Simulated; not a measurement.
# Si2Au2Tb, r2SCAN: a self-consistent calculation at fixed positions

Program: an electronic-structure code (development build), plane waves with its own PAW datasets. The cell is a known structure type with other elements put in, at an estimated volume. It was generated, and needn't be a real material.

## Input

Lengths are in Å, energies in eV and positions fractional. Keys for the starting density, mixing and convergence are left out.

```yaml
crystal:
  lattice:
    - [0.0, 4.254755, 0.0]
    - [4.254755, 0.0, 0.0]
    - [2.127377, 2.127377, -5.000557]
  atoms:
    - { symbol: Si, position: [0.375, 0.375, 0.25] }
    - { symbol: Si, position: [0.625, 0.625, 0.75] }
    - { symbol: Au, position: [0.75, 0.25, 0.5] }
    - { symbol: Au, position: [0.25, 0.75, 0.5] }
    - { symbol: Tb, position: [0.0, 0.0, 0.0] }
kpoints:
  mp_grid: { grid: [5, 5, 4], shift: [0.5, 0.5, 0.5] }
magnetization:
  spin_polarized: false
scf:
  occupations: { method: fermi_dirac }
  lower_state_search: standard
hamiltonian:
  pseudopotentials: { kind: paw }
  xc: r2scan
basis:
  ecutwfc: 500
```

## Result

- Free energy: -37559.2742 eV per cell, -7511.8548 eV per atom (its zero depends on the PAW datasets)
- Energy extrapolated to zero smearing: -37559.2029 eV per cell
- Valence electrons: 65
- k-points at the start of the run: 50 (the crystal's symmetry wasn't imposed)
- Spin: not polarised

Electrons near each atom are the smooth valence density's integral over a sphere (radii in Å: Si 1.40, Au 1.40, Tb 1.40). The spheres may overlap, only waves up to 11 Å⁻¹ are summed, and the values aren't ionic charges.

| Atom | Electrons |
|---|---|
| Si 1 | 3.69 |
| Si 2 | 3.69 |
| Au 3 | 18.21 |
| Au 4 | 18.21 |
| Tb 5 | 16.77 |

Long-wave Fourier components of the smooth valence density, as its integral over the cell times exp(-iG·r), in electrons:

| h k l | d, Å | Re | Im |
|---|---|---|---|
| 0 0 1 | 5.001 | -16.1 | 0.00 |
| 0 1 0 | 3.915 | 11.1 | 0.00 |
| 1 0 0 | 3.915 | 11.1 | 0.00 |
| 0 1 1 | 3.915 | 11.1 | 0.00 |
| 1 0 1 | 3.915 | 11.1 | 0.00 |
| 1 -1 0 | 3.009 | -9.82 | 0.00 |
| 1 1 1 | 3.009 | -9.82 | 0.00 |
| 0 1 -1 | 2.624 | 11.3 | 0.00 |
| 1 0 -1 | 2.624 | 11.3 | 0.00 |
| 0 1 2 | 2.624 | 11.3 | 0.00 |
| 1 0 2 | 2.624 | 11.3 | 0.00 |
| 1 1 0 | 2.578 | 30.3 | 0.00 |
| 1 -1 1 | 2.578 | 30.3 | 0.00 |
| 1 -1 -1 | 2.578 | 30.3 | 0.00 |

This state isn't known to be the ground state.
